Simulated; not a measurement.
# S2Nb, HSE06: a self-consistent calculation at fixed positions

Program: an electronic-structure code (development build), plane waves with its own PAW datasets. The cell is strained, with displaced atoms. It was generated, and needn't be a real material.

## Input

Lengths are in Å, energies in eV and positions fractional. Keys for the starting density, mixing and convergence are left out.

```yaml
crystal:
  lattice:
    - [3.344494, 0.02041, -0.044249]
    - [-1.654572, 2.764304, 0.065678]
    - [-1.745198, 1.004238, 5.991171]
  atoms:
    - { symbol: S, position: [0.287771, 0.757261, 0.768575] }
    - { symbol: S, position: [0.729756, 0.231642, 0.264995] }
    - { symbol: Nb, position: [0.96578, 0.930358, 0.013278], spin: 1.0 }
kpoints:
  mp_grid: { grid: [4, 4, 2], shift: [0, 0, 0] }
magnetization:
  spin_polarized: true
scf:
  occupations: { method: fermi_dirac }
hamiltonian:
  pseudopotentials: { kind: paw }
  xc: hse06
basis:
  ecutwfc: 420
```

## Result

The hybrid ran on the mesh above. Its free energy and density were then corrected to a 6×7×3 mesh, by adding the change that a PBE run showed between the two meshes.

- Free energy: -6362.1022 eV per cell, -2120.7007 eV per atom (its zero depends on the PAW datasets)
- Valence electrons: 25
- k-points at the start of the run: 20
- Spin: collinear, with every site's spin moment under 0.01 μB

Electrons near each atom are the smooth valence density's integral over a sphere (radii in Å: S 1.32, Nb 1.40). The spheres may overlap, only waves up to 11 Å⁻¹ are summed, and the values aren't ionic charges.

| Atom | Electrons |
|---|---|
| S 1 | 5.61 |
| S 2 | 5.59 |
| Nb 3 | 11.77 |

Long-wave Fourier components of the smooth valence density, as the integral over the cell of the density times exp(-iG·r), in electrons:

| h k l | d, Å | Re | Im |
|---|---|---|---|
| 0 0 1 | 5.951 | 10.8 | -0.90 |
| 0 0 2 | 2.975 | 1.51 | -0.02 |
| 1 0 0 | 2.840 | 5.30 | 1.43 |
| 1 -1 -1 | 2.829 | 6.68 | -0.88 |
| 1 0 -1 | 2.747 | 1.38 | 1.60 |
| 0 1 0 | 2.728 | 5.77 | 2.61 |
| 1 -1 0 | 2.683 | 1.54 | -0.93 |
| 0 1 1 | 2.672 | 1.31 | 2.38 |
| 1 -1 -2 | 2.443 | 8.55 | 0.13 |
| 1 0 1 | 2.412 | 8.13 | 0.16 |
| 0 1 -1 | 2.324 | 6.98 | 2.75 |
| 1 0 -2 | 2.249 | 4.50 | 1.78 |
| 0 1 2 | 2.224 | 3.95 | 1.31 |
| 1 -1 1 | 2.185 | 3.71 | -1.23 |

This state isn't known to be the ground state.
